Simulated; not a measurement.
# O6TiHg2, ωPBEh: a self-consistent calculation at fixed positions

Program: an electronic-structure code (development build), plane waves with its own PAW datasets. The cell is a crystal's, with a point defect. It was generated, and needn't be a real material.

## Input

Lengths are in Å, energies in eV and positions fractional. Keys for the starting density, mixing and convergence are left out.

```yaml
crystal:
  lattice:
    - [2.683475, 4.716471, -0.107751]
    - [-2.747486, 4.753428, -0.166254]
    - [-2.676821, 1.463404, 4.455039]
  atoms:
    - { symbol: O, position: [0.659022, 0.097368, 0.720806] }
    - { symbol: O, position: [0.275644, 0.90535, 0.790733] }
    - { symbol: O, position: [0.865614, 0.505752, 0.778141] }
    - { symbol: O, position: [0.711844, 0.134037, 0.208764] }
    - { symbol: O, position: [0.337899, 0.961313, 0.2108] }
    - { symbol: O, position: [0.118495, 0.52005, 0.23144] }
    - { symbol: Ti, position: [0.484049, 0.957581, 0.52807] }
    - { symbol: Hg, position: [0.234839, 0.509206, 0.73374] }
    - { symbol: Hg, position: [0.789644, 0.514573, 0.242491] }
kpoints:
  mp_grid: { grid: [2, 3, 2], shift: [0, 0, 0] }
magnetization:
  spin_polarized: false
scf:
  occupations: { method: methfessel_paxton, width: 0.0395 }
hamiltonian:
  pseudopotentials: { kind: paw }
  xc: wpbeh
total_charge: 1
basis:
  ecutwfc: 420
```

## Result

The hybrid ran on the mesh above. Its free energy and density were then corrected to a 4×5×4 mesh, by adding the change that a PBE run showed between the two meshes.

- Free energy: -33505.8599 eV per cell, -3722.8733 eV per atom (its zero depends on the PAW datasets)
- Valence electrons: 87
- k-points at the start of the run: 8
- Spin: not polarised

Electrons near each atom are the smooth valence density's integral over a sphere (radii in Å: O 0.95, Ti 1.40, Hg 1.40). The spheres may overlap, only waves up to 11 Å⁻¹ are summed, and the values aren't ionic charges.

| Atom | Electrons |
|---|---|
| O 1 | 5.37 |
| O 2 | 5.46 |
| O 3 | 5.51 |
| O 4 | 5.26 |
| O 5 | 5.45 |
| O 6 | 5.55 |
| Ti 7 | 11.76 |
| Hg 8 | 18.34 |
| Hg 9 | 18.64 |

Long-wave Fourier components of the smooth valence density, as its integral over the cell times exp(-iG·r), in electrons:

| h k l | d, Å | Re | Im |
|---|---|---|---|
| 1 1 0 | 4.548 | -17.5 | -2.36 |
| 0 0 1 | 4.523 | -5.17 | 1.70 |
| 1 0 0 | 4.413 | -3.81 | -1.16 |
| 0 1 1 | 4.406 | -8.50 | 0.00 |
| 0 1 0 | 3.972 | -14.8 | 2.70 |
| 1 0 -1 | 3.874 | -14.3 | 5.23 |
| 1 1 1 | 3.778 | -13.9 | 2.16 |
| 1 1 -1 | 2.836 | 23.3 | -4.40 |
| 1 2 1 | 2.741 | 19.4 | 0.61 |
| 1 0 1 | 2.734 | 24.5 | -1.92 |
| 1 -1 -1 | 2.715 | 20.8 | -3.76 |
| 2 1 0 | 2.711 | 13.4 | -0.51 |
| 0 1 2 | 2.698 | 21.8 | -0.81 |
| 1 2 0 | 2.411 | 12.5 | -7.23 |

This state isn't known to be the ground state.
